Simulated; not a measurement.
# Li2SnAg, PBE: a self-consistent calculation at fixed positions

Program: an electronic-structure code (development build), plane waves with its own PAW datasets. The cell is a known structure type with other elements put in, then strained and with its atoms displaced. It was generated, and needn't be a real material.

## Input

Lengths are in Å, energies in eV and positions fractional. Keys for the starting density, mixing and convergence are left out.

```yaml
crystal:
  lattice:
    - [-0.022665, 3.332868, 3.388736]
    - [3.25921, 0.042575, 3.323496]
    - [3.233893, 3.242311, 0.067892]
  atoms:
    - { symbol: Li, position: [0.494752, 0.535795, 0.408349] }
    - { symbol: Sn, position: [0.015293, 0.019867, 0.060739] }
    - { symbol: Ag, position: [0.803008, 0.707839, 0.751486] }
    - { symbol: Li, position: [0.281259, 0.248751, 0.216372] }
kpoints:
  mp_grid: { grid: [5, 5, 5], shift: [0.5, 0.0, 0.5] }
magnetization:
  spin_polarized: false
scf:
  occupations: { method: fermi_dirac }
  lower_state_search: "off"
hamiltonian:
  pseudopotentials: { kind: paw }
  xc: pbe
basis:
  ecutwfc: 420
```

## Result

- Free energy: -14024.8991 eV per cell, -3506.2248 eV per atom (its zero depends on the PAW datasets)
- Energy extrapolated to zero smearing: -14024.8773 eV per cell
- Valence electrons: 39
- k-points at the start of the run: 63
- Spin: not polarised

Electrons near each atom are the smooth valence density's integral over a sphere (radii in Å: Li 1.40, Sn 1.40, Ag 1.40). The spheres may overlap, only waves up to 11 Å⁻¹ are summed, and the values aren't ionic charges.

| Atom | Electrons |
|---|---|
| Li 1 | 2.82 |
| Sn 2 | 12.40 |
| Ag 3 | 18.20 |
| Li 4 | 2.77 |

Long-wave Fourier components of the smooth valence density, as the integral over the cell of the density times exp(-iG·r), in electrons:

| h k l | d, Å | Re | Im |
|---|---|---|---|
| 1 0 0 | 3.857 | 12.1 | 10.8 |
| 1 1 1 | 3.821 | 4.91 | -18.8 |
| 0 1 0 | 3.758 | 3.77 | 11.2 |
| 0 0 1 | 3.719 | 7.77 | 7.64 |
| 1 1 0 | 3.320 | -4.83 | -1.04 |
| 1 0 1 | 3.264 | -5.18 | 1.56 |
| 0 1 1 | 3.258 | -5.34 | -7.37 |
| 2 1 1 | 2.376 | 17.3 | -7.82 |
| 1 2 1 | 2.327 | 17.7 | -1.98 |
| 1 0 -1 | 2.324 | 18.3 | -2.88 |
| 1 -1 0 | 2.323 | 17.5 | -5.37 |
| 1 1 2 | 2.289 | 15.6 | -4.30 |
| 0 1 -1 | 2.282 | 17.9 | 2.74 |
| 2 1 0 | 2.020 | 0.79 | -7.77 |

This state isn't known to be the ground state.
